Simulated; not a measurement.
# ZnSe, a composed functional: a self-consistent calculation at fixed positions

Program: an electronic-structure code (development build), plane waves with its own PAW datasets. The cell is a known structure type with other elements put in, at an estimated volume. It was generated, and needn't be a real material.

## Input

Lengths are in Å, energies in eV and positions fractional. Keys for the starting density, mixing and convergence are left out.

```yaml
crystal:
  lattice:
    - [0.0, 2.902179, 2.902179]
    - [2.902179, 0.0, 2.902179]
    - [2.902179, 2.902179, 0.0]
  atoms:
    - { symbol: Zn, position: [0.0, 0.0, 0.0] }
    - { symbol: Se, position: [0.25, 0.25, 0.25] }
kpoints:
  mp_grid: { grid: [5, 5, 5], shift: [0.0, 0.0, 0.0] }
magnetization:
  spin_polarized: false
scf:
  occupations: { method: methfessel_paxton, width: 0.033 }
  lower_state_search: "off"
hamiltonian:
  pseudopotentials: { kind: paw }
  xc: { exchange: { rpw86: 0.85, slater: 0.15 }, correlation: pbesol }
basis:
  ecutwfc: 420
```

## Result

- Free energy: -8820.4559 eV per cell, -4410.2279 eV per atom (its zero depends on the PAW datasets)
- Energy extrapolated to zero smearing: -8820.4559 eV per cell
- Valence electrons: 28
- k-points at the start of the run: 10
- Spin: not polarised

Electrons near each atom are the smooth valence density's integral over a sphere (radii in Å: Zn 1.40, Se 1.40). The spheres may overlap, only waves up to 11 Å⁻¹ are summed, and the values aren't ionic charges.

| Atom | Electrons |
|---|---|
| Zn 1 | 11.16 |
| Se 2 | 15.02 |

Long-wave Fourier components of the smooth valence density, as its integral over the cell times exp(-iG·r), in electrons:

| h k l | d, Å | Re | Im |
|---|---|---|---|
| 0 1 0 | 3.351 | 8.88 | -11.7 |
| 1 0 0 | 3.351 | 8.88 | -11.7 |
| 0 0 1 | 3.351 | 8.88 | -11.7 |
| 1 1 1 | 3.351 | 8.88 | 11.7 |
| 0 1 1 | 2.902 | -2.40 | 0.00 |
| 1 0 1 | 2.902 | -2.40 | 0.00 |
| 1 1 0 | 2.902 | -2.40 | 0.00 |
| 1 -1 0 | 2.052 | 14.5 | 0.00 |
| 0 1 -1 | 2.052 | 14.5 | 0.00 |
| 1 0 -1 | 2.052 | 14.5 | 0.00 |
| 1 2 1 | 2.052 | 14.5 | 0.00 |
| 2 1 1 | 2.052 | 14.5 | 0.00 |
| 1 1 2 | 2.052 | 14.5 | 0.00 |
| 0 2 1 | 1.750 | 5.66 | 6.72 |

This state isn't known to be the ground state.
